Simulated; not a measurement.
# Cu2Y2SiGe, r2SCANh: a self-consistent calculation at fixed positions

Program: an electronic-structure code (development build), plane waves with its own PAW datasets. The cell is a crystal's, with a point defect. It was generated, and needn't be a real material.

## Input

Lengths are in Å, energies in eV and positions fractional. Keys for the starting density, mixing and convergence are left out.

```yaml
crystal:
  lattice:
    - [4.093645, -0.014425, -0.011734]
    - [-2.059315, 3.539148, -0.015467]
    - [-0.021074, -0.044242, 7.305514]
  atoms:
    - { symbol: Cu, position: [0.314432, 0.6312, 0.287818] }
    - { symbol: Cu, position: [0.656416, 0.344322, 0.736694] }
    - { symbol: "Y", position: [0.081871, 0.03764, 0.978904] }
    - { symbol: "Y", position: [0.958611, 0.944017, 0.515222] }
    - { symbol: Si, position: [0.327903, 0.645138, 0.75495] }
    - { symbol: Ge, position: [0.637972, 0.302639, 0.245229] }
kpoints:
  mp_grid: { grid: [3, 3, 2], shift: [0, 0, 0] }
magnetization:
  spin_polarized: false
scf:
  occupations: { method: fermi_dirac }
hamiltonian:
  pseudopotentials: { kind: paw }
  xc: r2scanh
basis:
  ecutwfc: 500
```

## Result

The hybrid ran on the mesh above. Its free energy and density were then corrected to a 5×5×3 mesh, by adding the change that an r2SCAN run showed between the two meshes.

- Free energy: -25924.7918 eV per cell, -4320.7986 eV per atom (its zero depends on the PAW datasets)
- Valence electrons: 78
- k-points at the start of the run: 10
- Spin: not polarised

Electrons near each atom are the smooth valence density's integral over a sphere (radii in Å: Cu 1.40, Y 1.40, Si 1.40, Ge 1.40). The spheres may overlap, only waves up to 11 Å⁻¹ are summed, and the values aren't ionic charges.

| Atom | Electrons |
|---|---|
| Cu 1 | 18.84 |
| Cu 2 | 19.03 |
| Y 3 | 8.98 |
| Y 4 | 8.96 |
| Si 5 | 3.76 |
| Ge 6 | 13.28 |

Long-wave Fourier components of the smooth valence density, as its integral over the cell times exp(-iG·r), in electrons:

| h k l | d, Å | Re | Im |
|---|---|---|---|
| 0 0 1 | 7.305 | -5.32 | -7.17 |
| 0 0 2 | 3.652 | -29.7 | 4.55 |
| 1 -1 0 | 3.553 | -6.25 | -10.1 |
| 0 1 0 | 3.532 | -12.0 | -9.52 |
| 1 0 0 | 3.531 | -11.1 | 3.75 |
| 1 -1 1 | 3.196 | 19.0 | 2.81 |
| 0 1 -1 | 3.195 | -9.35 | -10.3 |
| 1 -1 -1 | 3.194 | -16.0 | -9.44 |
| 1 0 -1 | 3.193 | 18.0 | -6.32 |
| 1 0 1 | 3.165 | -15.4 | 2.76 |
| 0 1 1 | 3.165 | 15.6 | 0.19 |
| 0 1 -2 | 2.554 | 33.0 | 13.0 |
| 1 0 -2 | 2.553 | 16.9 | -6.47 |
| 1 -1 2 | 2.548 | 14.6 | 5.67 |

This state isn't known to be the ground state.
